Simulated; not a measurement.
# As4Ta2, a composed functional: a self-consistent calculation at fixed positions

Program: an electronic-structure code (development build), plane waves with its own PAW datasets. The cell is a known structure type with other elements put in, then strained and with its atoms displaced. It was generated, and needn't be a real material.

## Input

Lengths are in Å, energies in eV and positions fractional. Keys for the starting density, mixing and convergence are left out.

```yaml
crystal:
  lattice:
    - [3.913638, -0.004054, 0.002704]
    - [-0.004054, 3.881107, -0.003637]
    - [0.005538, -0.00745, 7.937722]
  atoms:
    - { symbol: As, position: [0.02207, 0.54085, 0.312749] }
    - { symbol: As, position: [0.492864, 0.99362, 0.660505] }
    - { symbol: As, position: [0.022047, 0.063685, 0.022758] }
    - { symbol: As, position: [0.528804, 0.510217, 0.996715] }
    - { symbol: Ta, position: [0.975413, 0.505539, 0.727956] }
    - { symbol: Ta, position: [0.489876, 0.040078, 0.246569] }
kpoints:
  mp_grid: { grid: [5, 5, 3], shift: [0.0, 0.5, 0.5] }
magnetization:
  spin_polarized: false
scf:
  occupations: { method: gaussian, width: 0.1527 }
  lower_state_search: "off"
hamiltonian:
  pseudopotentials: { kind: paw }
  xc: { exchange: r2scan, correlation: pbesol }
basis:
  ecutwfc: 500
```

## Result

- Free energy: -39393.0022 eV per cell, -6565.5004 eV per atom (its zero depends on the PAW datasets)
- Energy extrapolated to zero smearing: -39392.9880 eV per cell
- Valence electrons: 86
- k-points at the start of the run: 38
- Spin: not polarised

Electrons near each atom are the smooth valence density's integral over a sphere (radii in Å: As 1.40, Ta 1.40). The spheres may overlap, only waves up to 11 Å⁻¹ are summed, and the values aren't ionic charges.

| Atom | Electrons |
|---|---|
| As 1 | 14.18 |
| As 2 | 14.14 |
| As 3 | 14.29 |
| As 4 | 14.23 |
| Ta 5 | 10.81 |
| Ta 6 | 11.05 |

Long-wave Fourier components of the smooth valence density, as its integral over the cell times exp(-iG·r), in electrons:

| h k l | d, Å | Re | Im |
|---|---|---|---|
| 0 0 1 | 7.938 | 13.6 | -2.90 |
| 0 0 2 | 3.969 | -6.97 | -7.75 |
| 1 0 0 | 3.914 | -0.17 | -0.91 |
| 0 1 0 | 3.881 | -0.71 | -2.12 |
| 1 0 1 | 3.512 | -2.55 | -4.98 |
| 1 0 -1 | 3.508 | 3.41 | 7.30 |
| 0 1 -1 | 3.489 | -0.91 | -7.56 |
| 0 1 1 | 3.484 | -2.08 | -2.27 |
| 1 0 2 | 2.789 | -2.24 | 12.3 |
| 1 0 -2 | 2.785 | -2.91 | -10.1 |
| 0 1 -2 | 2.777 | 3.76 | 13.4 |
| 0 1 2 | 2.772 | -1.21 | -20.5 |
| 1 -1 0 | 2.759 | -11.5 | -2.76 |
| 1 1 0 | 2.753 | -12.3 | -3.96 |

This state isn't known to be the ground state.
